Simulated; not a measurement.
# Be9O9, PBEsol +U: a self-consistent calculation at fixed positions

Program: an electronic-structure code (development build), plane waves with its own PAW datasets. The cell is a slab in vacuum. It was generated, and needn't be a real material.

## Input

Lengths are in Å, energies in eV and positions fractional. Keys for the starting density, mixing and convergence are left out.

```yaml
crystal:
  lattice:
    - [7.99987492, 0.0, 0.0]
    - [-3.99993746, 6.92809491, 0.0]
    - [0.0, 0.0, 12.0]
  atoms:
    - { symbol: Be, position: [0.017112868, 0.008556434, 0.5] }
    - { symbol: Be, position: [0.0, 0.333333333, 0.5] }
    - { symbol: Be, position: [0.0, 0.666666667, 0.5] }
    - { symbol: Be, position: [0.333333333, 0.0, 0.5] }
    - { symbol: Be, position: [0.333333333, 0.333333333, 0.5] }
    - { symbol: Be, position: [0.333333333, 0.666666667, 0.5] }
    - { symbol: Be, position: [0.658110233, 0.008556434, 0.5] }
    - { symbol: Be, position: [0.666666667, 0.333333333, 0.5] }
    - { symbol: Be, position: [0.658110233, 0.649553799, 0.5] }
    - { symbol: O, position: [0.111111111, 0.222222222, 0.5] }
    - { symbol: O, position: [0.111111111, 0.555555556, 0.5] }
    - { symbol: O, position: [0.111111111, 0.888888889, 0.5] }
    - { symbol: O, position: [0.444444444, 0.222222222, 0.5] }
    - { symbol: O, position: [0.444444444, 0.555555556, 0.5] }
    - { symbol: O, position: [0.444444444, 0.888888889, 0.5] }
    - { symbol: O, position: [0.777777778, 0.222222222, 0.5] }
    - { symbol: O, position: [0.777777778, 0.555555556, 0.5] }
    - { symbol: O, position: [0.777777778, 0.888888889, 0.5], spin: 1.0 }
kpoints:
  mp_grid: { grid: [3, 3, 1], shift: [0.0, 0.0, 0.0] }
magnetization:
  spin_polarized: true
scf:
  occupations: { method: fermi_dirac }
hamiltonian:
  pseudopotentials: { kind: paw }
  xc: pbesol
  hubbard:
    projectors: all-electron-ortho-atomic
    sites: [{ species: O, l: p, u_eff: 7.32 }]
basis:
  ecutwfc: 420
total_charge: 1
```

## Result

- Free energy: -5867.2090 eV per cell, -325.9561 eV per atom (its zero depends on the PAW datasets)
- Energy extrapolated to zero smearing: -5867.2090 eV per cell
- Valence electrons: 71
- k-points at the start of the run: 3
- Spin: collinear
- Total spin moment of the cell: about 1.0 μB

Electrons near each atom are the smooth valence density's integral over a sphere (radii in Å: Be 1.31, O 0.95). The spheres may overlap, only waves up to 11 Å⁻¹ are summed, and the values aren't ionic charges. The spin moments are the program's own, from other spheres that don't overlap.

| Atom | Electrons | Spin moment, μB |
|---|---|---|
| Be 1 | 4.78 | 0.00 |
| Be 2 | 4.71 | 0.00 |
| Be 3 | 4.71 | 0.00 |
| Be 4 | 4.72 | 0.00 |
| Be 5 | 4.72 | 0.00 |
| Be 6 | 4.71 | 0.00 |
| Be 7 | 4.78 | 0.00 |
| Be 8 | 4.72 | 0.00 |
| Be 9 | 4.78 | 0.00 |
| O 10 | 6.00 | 0.00 |
| O 11 | 5.98 | 0.00 |
| O 12 | 6.00 | 0.00 |
| O 13 | 5.98 | 0.00 |
| O 14 | 6.00 | 0.00 |
| O 15 | 6.00 | 0.00 |
| O 16 | 6.00 | 0.00 |
| O 17 | 6.00 | 0.00 |
| O 18 | 5.57 | 0.68 |

Long-wave Fourier components of the smooth valence density, as its integral over the cell times exp(-iG·r), in electrons:

| h k l | d, Å | Re | Im |
|---|---|---|---|
| 0 0 1 | 12.000 | -69.0 | 0.00 |
| 1 0 0 | 6.928 | -0.20 | -0.66 |
| 1 -1 0 | 6.928 | -0.48 | -0.50 |
| 0 1 0 | 6.928 | -0.48 | -0.50 |
| 0 0 2 | 6.000 | 63.3 | 0.00 |
| 1 0 1 | 6.000 | 0.19 | 0.61 |
| 1 0 -1 | 6.000 | 0.19 | 0.61 |
| 0 1 1 | 6.000 | 0.43 | 0.47 |
| 0 1 -1 | 6.000 | 0.43 | 0.47 |
| 1 -1 1 | 6.000 | 0.43 | 0.47 |
| 1 -1 -1 | 6.000 | 0.43 | 0.47 |
| 0 1 2 | 4.535 | -0.33 | -0.36 |
| 0 1 -2 | 4.535 | -0.33 | -0.36 |
| 1 0 2 | 4.535 | -0.15 | -0.47 |

This state isn't known to be the ground state.
